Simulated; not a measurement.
# Ba4Ir2Ga2N2, HSE06: a self-consistent calculation at fixed positions

Program: an electronic-structure code (development build), plane waves with its own PAW datasets. The cell is a known structure type with other elements put in, at an estimated volume. It was generated, and needn't be a real material.

## Input

Lengths are in Å, energies in eV and positions fractional. Keys for the starting density, mixing and convergence are left out.

```yaml
crystal:
  lattice:
    - [7.143745, 0.0, 0.0]
    - [0.0, 4.148871, 0.0]
    - [-2.968611, 0.0, 8.685449]
  atoms:
    - { symbol: Ba, position: [0.7962, 0.25, 0.0384] }
    - { symbol: Ba, position: [0.2038, 0.75, 0.9616] }
    - { symbol: Ba, position: [0.8108, 0.25, 0.6173] }
    - { symbol: Ba, position: [0.1892, 0.75, 0.3827] }
    - { symbol: Ir, position: [0.3403, 0.25, 0.7034] }
    - { symbol: Ir, position: [0.6597, 0.75, 0.2966] }
    - { symbol: Ga, position: [0.4609, 0.25, 0.2464] }
    - { symbol: Ga, position: [0.5391, 0.75, 0.7536] }
    - { symbol: "N", position: [0.185, 0.25, 0.174] }
    - { symbol: "N", position: [0.815, 0.75, 0.826] }
kpoints:
  mp_grid: { grid: [2, 3, 1], shift: [0, 0, 0] }
magnetization:
  spin_polarized: false
scf:
  occupations: { method: fermi_dirac, width: 0.0341 }
hamiltonian:
  pseudopotentials: { kind: paw }
  xc: hse06
basis:
  ecutwfc: 420
```

## Result

The hybrid ran on the mesh above. Its free energy and density were then corrected to a 3×4×2 mesh, by adding the change that a PBE run showed between the two meshes.

- Free energy: -56029.3821 eV per cell, -5602.9382 eV per atom (its zero depends on the PAW datasets)
- Valence electrons: 110
- k-points at the start of the run: 4
- Spin: not polarised

Electrons near each atom are the smooth valence density's integral over a sphere (radii in Å: Ba 1.40, Ir 1.40, Ga 1.40, N 1.02). The spheres may overlap, only waves up to 11 Å⁻¹ are summed, and the values aren't ionic charges.

| Atom | Electrons |
|---|---|
| Ba 1 | 7.40 |
| Ba 2 | 7.40 |
| Ba 3 | 7.37 |
| Ba 4 | 7.37 |
| Ir 5 | 15.93 |
| Ir 6 | 15.93 |
| Ga 7 | 12.53 |
| Ga 8 | 12.53 |
| N 9 | 4.80 |
| N 10 | 4.80 |

Long-wave Fourier components of the smooth valence density, as its integral over the cell times exp(-iG·r), in electrons:

| h k l | d, Å | Re | Im |
|---|---|---|---|
| 0 0 1 | 8.685 | -0.21 | 0.00 |
| 1 0 0 | 6.760 | -25.6 | 0.00 |
| 1 0 -1 | 6.439 | 1.04 | 0.00 |
| 1 0 1 | 4.655 | 10.1 | 0.00 |
| 1 0 -2 | 4.349 | 37.4 | 0.00 |
| 0 0 2 | 4.343 | -37.3 | 0.00 |
| 0 1 1 | 3.744 | -0.13 | 0.00 |
| 0 1 -1 | 3.744 | 0.13 | 0.00 |
| 2 0 -1 | 3.563 | 17.5 | 0.00 |
| 1 1 0 | 3.536 | -14.7 | 0.00 |
| 1 -1 0 | 3.536 | 14.7 | 0.00 |
| 1 1 -1 | 3.487 | -1.48 | 0.00 |
| 1 -1 -1 | 3.487 | 1.48 | 0.00 |
| 2 0 0 | 3.380 | -10.8 | 0.00 |

This state isn't known to be the ground state.
